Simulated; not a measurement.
# AuBi2BrO4, PBE with spin-orbit coupling: a self-consistent calculation at fixed positions

Program: an electronic-structure code (development build), plane waves with its own PAW datasets. The cell is a known structure type with other elements put in, at an estimated volume. It was generated, and needn't be a real material.

## Input

Lengths are in Å, energies in eV and positions fractional. Keys for the starting density, mixing and convergence are left out.

```yaml
crystal:
  lattice:
    - [3.812193, 0.0, 0.0]
    - [0.0, 3.812193, 0.0]
    - [0.0, 0.0, 8.796077]
  atoms:
    - { symbol: Au, position: [0.0, 0.0, 0.0] }
    - { symbol: Bi, position: [0.5, 0.5, 0.7182] }
    - { symbol: Bi, position: [0.5, 0.5, 0.2818] }
    - { symbol: Br, position: [0.0, 0.0, 0.5] }
    - { symbol: O, position: [0.5, 0.0, 0.842] }
    - { symbol: O, position: [0.0, 0.5, 0.842] }
    - { symbol: O, position: [0.5, 0.0, 0.158] }
    - { symbol: O, position: [0.0, 0.5, 0.158] }
kpoints:
  mp_grid: { grid: [5, 5, 2], shift: [0.5, 0.5, 0.5] }
magnetization:
  noncollinear: true
  spin_orbit: true
scf:
  occupations: { method: cold, width: 0.0235 }
hamiltonian:
  pseudopotentials: { kind: paw_fr }
  xc: pbe
basis:
  ecutwfc: 420
```

## Result

- Free energy: -43110.7049 eV per cell, -5388.8381 eV per atom (its zero depends on the PAW datasets)
- Energy extrapolated to zero smearing: -43110.7049 eV per cell
- Valence electrons: 80
- k-points at the start of the run: 6
- Spin: spinor wavefunctions, with every site's spin moment under 0.01 μB

Electrons near each atom are the smooth valence density's integral over a sphere (radii in Å: Au 1.40, Bi 1.40, Br 1.40, O 0.95). The spheres may overlap, only waves up to 11 Å⁻¹ are summed, and the values aren't ionic charges.

| Atom | Electrons |
|---|---|
| Au 1 | 17.53 |
| Bi 2 | 12.88 |
| Bi 3 | 12.88 |
| Br 4 | 6.13 |
| O 5 | 5.60 |
| O 6 | 5.60 |
| O 7 | 5.60 |
| O 8 | 5.60 |

Long-wave Fourier components of the smooth valence density, as its integral over the cell times exp(-iG·r), in electrons:

| h k l | d, Å | Re | Im |
|---|---|---|---|
| 0 0 1 | 8.796 | 18.7 | 0.00 |
| 0 0 2 | 4.398 | -8.54 | 0.00 |
| 0 1 0 | 3.812 | -1.50 | 0.00 |
| 1 0 0 | 3.812 | -1.50 | 0.00 |
| 0 1 1 | 3.498 | 13.1 | 0.00 |
| 0 1 -1 | 3.498 | 13.1 | 0.00 |
| 1 0 1 | 3.498 | 13.1 | 0.00 |
| 1 0 -1 | 3.498 | 13.1 | 0.00 |
| 0 0 3 | 2.932 | 0.16 | 0.00 |
| 0 1 2 | 2.881 | 27.7 | 0.00 |
| 0 1 -2 | 2.881 | 27.7 | 0.00 |
| 1 0 2 | 2.881 | 27.7 | 0.00 |
| 1 0 -2 | 2.881 | 27.7 | 0.00 |
| 1 1 0 | 2.696 | 10.2 | 0.00 |

This state isn't known to be the ground state.
